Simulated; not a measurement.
# Sb2Pd2Sr, PBE: a self-consistent calculation at fixed positions

Program: an electronic-structure code (development build), plane waves with its own PAW datasets. The cell is a known structure type with other elements put in, at an estimated volume. It was generated, and needn't be a real material.

## Input

Lengths are in Å, energies in eV and positions fractional. Keys for the starting density, mixing and convergence are left out.

```yaml
crystal:
  lattice:
    - [0.0, 4.607911, 0.0]
    - [4.607911, 0.0, 0.0]
    - [2.303955, 2.303955, -5.279921]
  atoms:
    - { symbol: Sb, position: [0.386, 0.386, 0.228] }
    - { symbol: Sb, position: [0.614, 0.614, 0.772] }
    - { symbol: Pd, position: [0.75, 0.25, 0.5] }
    - { symbol: Pd, position: [0.25, 0.75, 0.5] }
    - { symbol: Sr, position: [0.0, 0.0, 0.0] }
kpoints:
  mp_grid: { grid: [4, 4, 4], shift: [0.0, 0.0, 0.5] }
magnetization:
  spin_polarized: false
scf:
  occupations: { method: fermi_dirac }
  lower_state_search: "off"
hamiltonian:
  pseudopotentials: { kind: paw }
  xc: pbe
basis:
  ecutwfc: 420
```

## Result

- Free energy: -30461.5046 eV per cell, -6092.3009 eV per atom (its zero depends on the PAW datasets)
- Energy extrapolated to zero smearing: -30461.4655 eV per cell
- Valence electrons: 76
- k-points at the start of the run: 11
- Spin: not polarised

Electrons near each atom are the smooth valence density's integral over a sphere (radii in Å: Sb 1.40, Pd 1.40, Sr 1.40). The spheres may overlap, only waves up to 11 Å⁻¹ are summed, and the values aren't ionic charges.

| Atom | Electrons |
|---|---|
| Sb 1 | 13.43 |
| Sb 2 | 13.43 |
| Pd 3 | 17.33 |
| Pd 4 | 17.33 |
| Sr 5 | 8.05 |

Long-wave Fourier components of the smooth valence density, as its integral over the cell times exp(-iG·r), in electrons:

| h k l | d, Å | Re | Im |
|---|---|---|---|
| 0 0 1 | 5.280 | -20.3 | 0.00 |
| 0 1 1 | 4.223 | -10.4 | 0.00 |
| 1 0 1 | 4.223 | -10.4 | 0.00 |
| 0 1 0 | 4.223 | -10.4 | 0.00 |
| 1 0 0 | 4.223 | -10.4 | 0.00 |
| 1 1 1 | 3.258 | -0.85 | 0.00 |
| 1 -1 0 | 3.258 | -0.85 | 0.00 |
| 0 1 2 | 2.797 | 13.3 | 0.00 |
| 1 0 2 | 2.797 | 13.3 | 0.00 |
| 0 1 -1 | 2.797 | 13.3 | 0.00 |
| 1 0 -1 | 2.797 | 13.3 | 0.00 |
| 1 1 2 | 2.773 | 28.3 | 0.00 |
| 1 1 0 | 2.773 | 28.3 | 0.00 |
| 1 -1 1 | 2.773 | 28.3 | 0.00 |

This state isn't known to be the ground state.
